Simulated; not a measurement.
# NiO2Ag2, PBE: a self-consistent calculation at fixed positions

Program: an electronic-structure code (development build), plane waves with its own PAW datasets. The cell is strained, with displaced atoms. It was generated, and needn't be a real material.

## Input

Lengths are in Å, energies in eV and positions fractional. Keys for the starting density, mixing and convergence are left out.

```yaml
crystal:
  lattice:
    - [-0.012368, 3.003948, 0.001614]
    - [2.607893, -1.512685, 0.006377]
    - [-0.896267, 1.501098, -8.315614]
  atoms:
    - { symbol: Ni, position: [0.000522, 0.014745, 0.001168] }
    - { symbol: O, position: [0.396628, 0.663392, 0.879509] }
    - { symbol: O, position: [0.610334, 0.351446, 0.12492] }
    - { symbol: Ag, position: [0.797501, 0.228639, 0.635925] }
    - { symbol: Ag, position: [0.223042, 0.788363, 0.361838] }
kpoints:
  mp_grid: { grid: [7, 7, 2], shift: [0.0, 0.5, 0.0] }
magnetization:
  spin_polarized: true
scf:
  occupations: { method: fermi_dirac }
hamiltonian:
  pseudopotentials: { kind: paw }
  xc: pbe
basis:
  ecutwfc: 420
```

## Result

- Free energy: -22152.7230 eV per cell, -4430.5446 eV per atom (its zero depends on the PAW datasets)
- Energy extrapolated to zero smearing: -22152.6908 eV per cell
- Valence electrons: 68
- k-points at the start of the run: 50
- Spin: collinear
- Total spin moment of the cell: about -0.8 μB

Electrons near each atom are the smooth valence density's integral over a sphere (radii in Å: Ni 1.38, O 0.95, Ag 1.40). The spheres may overlap, only waves up to 11 Å⁻¹ are summed, and the values aren't ionic charges. The spin moments are the program's own, from other spheres that don't overlap.

| Atom | Electrons | Spin moment, μB |
|---|---|---|
| Ni 1 | 18.01 | -0.61 |
| O 2 | 5.55 | -0.05 |
| O 3 | 5.55 | -0.04 |
| Ag 4 | 17.92 | -0.01 |
| Ag 5 | 17.93 | -0.01 |

Long-wave Fourier components of the smooth valence density, as the integral over the cell of the density times exp(-iG·r), in electrons:

| h k l | d, Å | Re | Im |
|---|---|---|---|
| 0 0 1 | 8.314 | 2.17 | -0.41 |
| 0 0 2 | 4.157 | 11.0 | -0.29 |
| 0 0 3 | 2.771 | 27.3 | 0.37 |
| 1 -1 1 | 2.597 | 12.9 | 0.93 |
| 0 1 0 | 2.586 | 12.2 | -1.17 |
| 1 0 0 | 2.579 | 11.4 | -0.24 |
| 1 -1 0 | 2.554 | -8.46 | 1.31 |
| 0 1 -1 | 2.550 | -5.39 | 0.06 |
| 1 0 1 | 2.536 | -8.14 | 1.02 |
| 1 -1 2 | 2.410 | 15.8 | 0.95 |
| 1 0 -1 | 2.397 | 16.7 | -0.76 |
| 0 1 1 | 2.396 | 17.6 | -1.35 |
| 0 1 -2 | 2.312 | 36.2 | -2.29 |
| 1 -1 -1 | 2.311 | 34.2 | 0.96 |

This state isn't known to be the ground state.
